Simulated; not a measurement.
# Ba2Rh4S4, PBE: a self-consistent calculation at fixed positions

Program: an electronic-structure code (development build), plane waves with its own PAW datasets. The cell is a known structure type with other elements put in, then strained and with its atoms displaced. It was generated, and needn't be a real material.

## Input

Lengths are in Å, energies in eV and positions fractional. Keys for the starting density, mixing and convergence are left out.

```yaml
crystal:
  lattice:
    - [0.006747, 6.28461, 0.040666]
    - [6.153532, 0.006747, -0.023477]
    - [3.103631, 3.104988, -6.174156]
  atoms:
    - { symbol: Ba, position: [0.370871, 0.634286, 0.739666] }
    - { symbol: Ba, position: [0.610962, 0.361879, 0.255578] }
    - { symbol: Rh, position: [0.993947, 0.492579, 0.49564] }
    - { symbol: Rh, position: [0.497386, 0.032531, 0.980139] }
    - { symbol: Rh, position: [0.013181, 0.008653, 0.480576] }
    - { symbol: Rh, position: [0.984572, 0.996223, 0.008348] }
    - { symbol: S, position: [0.119862, 0.377232, 0.258698] }
    - { symbol: S, position: [0.384167, 0.11699, 0.748455] }
    - { symbol: S, position: [0.851359, 0.625411, 0.771037] }
    - { symbol: S, position: [0.639293, 0.880179, 0.258767] }
kpoints:
  mp_grid: { grid: [3, 4, 3], shift: [0.0, 0.5, 0.0] }
magnetization:
  spin_polarized: false
scf:
  occupations: { method: fermi_dirac }
  lower_state_search: "off"
hamiltonian:
  pseudopotentials: { kind: paw }
  xc: pbe
basis:
  ecutwfc: 420
```

## Result

- Free energy: -41122.2016 eV per cell, -4112.2202 eV per atom (its zero depends on the PAW datasets)
- Energy extrapolated to zero smearing: -41121.9987 eV per cell
- Valence electrons: 112
- k-points at the start of the run: 18
- Spin: not polarised

Electrons near each atom are the smooth valence density's integral over a sphere (radii in Å: Ba 1.40, Rh 1.40, S 1.32). The spheres may overlap, only waves up to 11 Å⁻¹ are summed, and the values aren't ionic charges.

| Atom | Electrons |
|---|---|
| Ba 1 | 7.40 |
| Ba 2 | 7.41 |
| Rh 3 | 16.28 |
| Rh 4 | 16.29 |
| Rh 5 | 16.29 |
| Rh 6 | 16.25 |
| S 7 | 5.93 |
| S 8 | 5.79 |
| S 9 | 5.44 |
| S 10 | 5.65 |

Long-wave Fourier components of the smooth valence density, as its integral over the cell times exp(-iG·r), in electrons:

| h k l | d, Å | Re | Im |
|---|---|---|---|
| 0 0 1 | 6.182 | -0.70 | -1.18 |
| 1 0 0 | 5.632 | 18.9 | 1.05 |
| 1 0 1 | 5.573 | -19.1 | -2.85 |
| 0 1 1 | 5.526 | 18.6 | -1.17 |
| 0 1 0 | 5.492 | 20.2 | -4.08 |
| 1 1 1 | 4.402 | 1.45 | 3.45 |
| 1 -1 0 | 4.392 | 0.06 | -2.24 |
| 1 -1 -1 | 3.605 | -4.12 | 1.06 |
| 1 1 0 | 3.592 | -4.35 | 1.49 |
| 1 1 2 | 3.579 | 4.35 | -3.41 |
| 1 -1 1 | 3.556 | 5.15 | -6.05 |
| 1 0 -1 | 3.467 | -28.7 | 6.30 |
| 0 1 2 | 3.437 | 28.7 | 0.11 |
| 1 0 2 | 3.426 | 28.8 | 0.17 |

This state isn't known to be the ground state.
